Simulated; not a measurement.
# N8Ca4Sb8, PBE: a self-consistent calculation at fixed positions

Program: an electronic-structure code (development build), plane waves with its own PAW datasets. The cell is a slab in vacuum. It was generated, and needn't be a real material.

## Input

Lengths are in Å, energies in eV and positions fractional. Keys for the starting density, mixing and convergence are left out.

```yaml
crystal:
  lattice:
    - [4.394839, 0.0, 0.0]
    - [0.026819, -7.395713, 0.0]
    - [0.0, 0.0, 29.25265547]
  atoms:
    - { symbol: "N", position: [0.915681, 0.636164, 0.34887781] }
    - { symbol: "N", position: [0.427938, 0.632701, 0.47921938] }
    - { symbol: "N", position: [0.923684, 0.628509, 0.60902383] }
    - { symbol: "N", position: [0.42693, 0.616102, 0.73667891] }
    - { symbol: "N", position: [0.40878, 0.368715, 0.30515221] }
    - { symbol: "N", position: [0.920141, 0.367693, 0.43657155] }
    - { symbol: "N", position: [0.426254, 0.361037, 0.56187265] }
    - { symbol: "N", position: [0.940664, 0.36619, 0.69245676] }
    - { symbol: Ca, position: [0.914548, 0.995847, 0.26332109] }
    - { symbol: Ca, position: [0.419949, 0.992181, 0.39137306] }
    - { symbol: Ca, position: [0.946923, 0.999226, 0.52092615] }
    - { symbol: Ca, position: [0.435467, 0.998047, 0.65045277] }
    - { symbol: Sb, position: [0.931588, 0.248911, 0.35002526] }
    - { symbol: Sb, position: [0.43517, 0.249236, 0.47815749] }
    - { symbol: Sb, position: [0.918614, 0.258776, 0.60692209] }
    - { symbol: Sb, position: [0.447346, 0.258987, 0.73387336] }
    - { symbol: Sb, position: [0.4122, 0.739406, 0.30647429] }
    - { symbol: Sb, position: [0.940065, 0.741753, 0.43601503] }
    - { symbol: Sb, position: [0.422848, 0.739088, 0.56392941] }
    - { symbol: Sb, position: [0.934851, 0.750294, 0.69196197] }
kpoints:
  mp_grid: { grid: [4, 3, 1], shift: [0.0, 0.5, 0.0] }
magnetization:
  spin_polarized: false
scf:
  occupations: { method: fermi_dirac }
hamiltonian:
  pseudopotentials: { kind: paw }
  xc: pbe
basis:
  ecutwfc: 420
```

## Result

- Free energy: -62190.0243 eV per cell, -3109.5012 eV per atom (its zero depends on the PAW datasets)
- Energy extrapolated to zero smearing: -62189.8088 eV per cell
- Valence electrons: 200
- k-points at the start of the run: 7
- Spin: not polarised

Electrons near each atom are the smooth valence density's integral over a sphere (radii in Å: N 1.02, Ca 1.40, Sb 1.40). The spheres may overlap, only waves up to 11 Å⁻¹ are summed, and the values aren't ionic charges.

| Atom | Electrons |
|---|---|
| N 1 | 4.28 |
| N 2 | 4.29 |
| N 3 | 4.30 |
| N 4 | 4.22 |
| N 5 | 4.24 |
| N 6 | 4.28 |
| N 7 | 4.30 |
| N 8 | 4.30 |
| Ca 9 | 8.34 |
| Ca 10 | 8.47 |
| Ca 11 | 8.46 |
| Ca 12 | 8.47 |
| Sb 13 | 12.85 |
| Sb 14 | 12.87 |
| Sb 15 | 12.85 |
| Sb 16 | 12.78 |
| Sb 17 | 12.92 |
| Sb 18 | 12.86 |
| Sb 19 | 12.85 |
| Sb 20 | 12.80 |

Long-wave Fourier components of the smooth valence density, as its integral over the cell times exp(-iG·r), in electrons:

| h k l | d, Å | Re | Im |
|---|---|---|---|
| 0 0 1 | 29.253 | -124 | 6.55 |
| 0 0 2 | 14.626 | -5.66 | 0.31 |
| 0 0 3 | 9.751 | 40.9 | -6.80 |
| 0 1 0 | 7.396 | 5.02 | 0.41 |
| 0 0 4 | 7.313 | 6.05 | -1.10 |
| 0 1 1 | 7.170 | 4.33 | -9.73 |
| 0 1 -1 | 7.170 | -10.6 | 7.83 |
| 0 1 2 | 6.600 | 0.38 | -0.36 |
| 0 1 -2 | 6.600 | 0.59 | -0.37 |
| 0 1 3 | 5.893 | -7.22 | 11.0 |
| 0 1 -3 | 5.893 | 7.44 | -5.02 |
| 0 0 5 | 5.851 | -26.4 | 8.32 |
| 0 1 4 | 5.200 | -1.92 | 2.88 |
| 0 1 -4 | 5.200 | -0.24 | -2.01 |

This state isn't known to be the ground state.
